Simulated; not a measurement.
# Br4O2, a composed functional: a self-consistent calculation at fixed positions

Program: an electronic-structure code (development build), plane waves with its own PAW datasets. The cell is a crystal's, with a point defect. It was generated, and needn't be a real material.

## Input

Lengths are in Å, energies in eV and positions fractional. Keys for the starting density, mixing and convergence are left out.

```yaml
crystal:
  lattice:
    - [5.504018, 3.193985, -0.020517]
    - [-1.830258, 3.186338, 0.004385]
    - [-0.020458, -0.003492, 6.041955]
  atoms:
    - { symbol: Br, position: [0.999275, 0.996341, 0.982322] }
    - { symbol: O, position: [0.49423, 0.496755, 0.000159] }
    - { symbol: Br, position: [0.16521, 0.478409, 0.251979] }
    - { symbol: O, position: [0.671211, 0.004784, 0.241742] }
    - { symbol: Br, position: [0.340042, 0.006327, 0.751875] }
    - { symbol: Br, position: [0.834955, 0.501111, 0.748711] }
kpoints:
  mp_grid: { grid: [3, 5, 3], shift: [0.5, 0.5, 0.0] }
magnetization:
  spin_polarized: false
scf:
  occupations: { method: fermi_dirac }
  lower_state_search: "off"
hamiltonian:
  pseudopotentials: { kind: paw }
  xc: { exchange: b88, correlation: lda }
total_charge: 1
basis:
  ecutwfc: 420
```

## Result

- Free energy: -12480.5824 eV per cell, -2080.0971 eV per atom (its zero depends on the PAW datasets)
- Energy extrapolated to zero smearing: -12480.4117 eV per cell
- Valence electrons: 39
- k-points at the start of the run: 23
- Spin: not polarised

Electrons near each atom are the smooth valence density's integral over a sphere (radii in Å: Br 1.40, O 0.95). The spheres may overlap, only waves up to 11 Å⁻¹ are summed, and the values aren't ionic charges.

| Atom | Electrons |
|---|---|
| Br 1 | 5.85 |
| O 2 | 5.13 |
| Br 3 | 5.77 |
| O 4 | 5.10 |
| Br 5 | 5.73 |
| Br 6 | 5.85 |

Long-wave Fourier components of the smooth valence density, as its integral over the cell times exp(-iG·r), in electrons:

| h k l | d, Å | Re | Im |
|---|---|---|---|
| 1 0 0 | 6.364 | -0.14 | 0.06 |
| 0 0 1 | 6.042 | 11.1 | 0.40 |
| 1 0 -1 | 4.396 | -1.81 | -0.56 |
| 1 0 1 | 4.367 | -0.38 | 0.64 |
| 0 1 0 | 3.675 | -0.16 | -0.78 |
| 1 1 0 | 3.188 | 0.14 | 1.54 |
| 2 0 0 | 3.182 | 0.73 | -0.66 |
| 1 -1 0 | 3.176 | 0.90 | 1.38 |
| 0 1 1 | 3.143 | -1.67 | -1.17 |
| 0 1 -1 | 3.136 | -0.77 | 1.14 |
| 0 0 2 | 3.021 | -5.74 | 0.28 |
| 2 0 -1 | 2.823 | 16.2 | -1.30 |
| 1 1 -1 | 2.821 | -3.34 | -0.51 |
| 1 1 1 | 2.818 | 16.1 | 1.42 |

This state isn't known to be the ground state.
